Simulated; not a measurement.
# Ag4F8Br, PBE: a self-consistent calculation at fixed positions

Program: an electronic-structure code (development build), plane waves with its own PAW datasets. The cell is a crystal's, with a point defect. It was generated, and needn't be a real material.

## Input

Lengths are in Å, energies in eV and positions fractional. Keys for the starting density, mixing and convergence are left out.

```yaml
crystal:
  lattice:
    - [5.561652, 0.003703, 0.018878]
    - [0.004036, 5.984201, 0.147225]
    - [0.021632, 0.154787, 6.418934]
  atoms:
    - { symbol: Ag, position: [0.004663, 0.985491, 0.017729] }
    - { symbol: Ag, position: [0.504312, 0.989012, 0.496766] }
    - { symbol: Ag, position: [0.492321, 0.50124, 0.013] }
    - { symbol: Ag, position: [0.989919, 0.493731, 0.503811] }
    - { symbol: F, position: [0.175194, 0.192384, 0.378112] }
    - { symbol: F, position: [0.320732, 0.794575, 0.872047] }
    - { symbol: F, position: [0.676461, 0.300896, 0.639098] }
    - { symbol: F, position: [0.817648, 0.690236, 0.13197] }
    - { symbol: F, position: [0.823355, 0.80437, 0.639027] }
    - { symbol: F, position: [0.67543, 0.198565, 0.129362] }
    - { symbol: F, position: [0.31334, 0.696495, 0.382842] }
    - { symbol: F, position: [0.17903, 0.312235, 0.865412] }
    - { symbol: Br, position: [0.515663, 0.920661, 0.061085] }
kpoints:
  mp_grid: { grid: [3, 3, 3], shift: [0.5, 0.0, 0.0] }
magnetization:
  spin_polarized: false
scf:
  occupations: { method: gaussian, width: 0.1847 }
  lower_state_search: "off"
hamiltonian:
  pseudopotentials: { kind: paw }
  xc: pbe
basis:
  ecutwfc: 420
```

## Result

- Free energy: -39599.4570 eV per cell, -3046.1121 eV per atom (its zero depends on the PAW datasets)
- Energy extrapolated to zero smearing: -39599.3593 eV per cell
- Valence electrons: 139
- k-points at the start of the run: 14
- Spin: not polarised

Electrons near each atom are the smooth valence density's integral over a sphere (radii in Å: Ag 1.40, F 0.96, Br 1.40). The spheres may overlap, only waves up to 11 Å⁻¹ are summed, and the values aren't ionic charges.

| Atom | Electrons |
|---|---|
| Ag 1 | 17.84 |
| Ag 2 | 17.74 |
| Ag 3 | 17.90 |
| Ag 4 | 17.66 |
| F 5 | 6.59 |
| F 6 | 6.73 |
| F 7 | 6.59 |
| F 8 | 6.65 |
| F 9 | 6.59 |
| F 10 | 6.68 |
| F 11 | 6.61 |
| F 12 | 6.60 |
| Br 13 | 6.50 |

Long-wave Fourier components of the smooth valence density, as its integral over the cell times exp(-iG·r), in electrons:

| h k l | d, Å | Re | Im |
|---|---|---|---|
| 0 0 1 | 6.413 | 4.66 | -4.07 |
| 0 1 0 | 5.979 | 3.84 | 4.72 |
| 1 0 0 | 5.562 | -4.83 | 0.53 |
| 0 1 1 | 4.483 | 3.82 | 0.07 |
| 0 1 -1 | 4.271 | 1.54 | 5.80 |
| 1 0 1 | 4.216 | -4.24 | 0.67 |
| 1 0 -1 | 4.188 | -4.24 | -2.71 |
| 1 1 0 | 4.074 | -3.27 | -1.58 |
| 1 -1 0 | 4.070 | -3.45 | 2.41 |
| 1 1 1 | 3.500 | 46.0 | 1.11 |
| 1 -1 -1 | 3.481 | 47.9 | 1.25 |
| 1 -1 1 | 3.393 | 46.7 | -1.70 |
| 1 1 -1 | 3.381 | 47.8 | 3.85 |
| 0 0 2 | 3.207 | 51.2 | -7.01 |

This state isn't known to be the ground state.
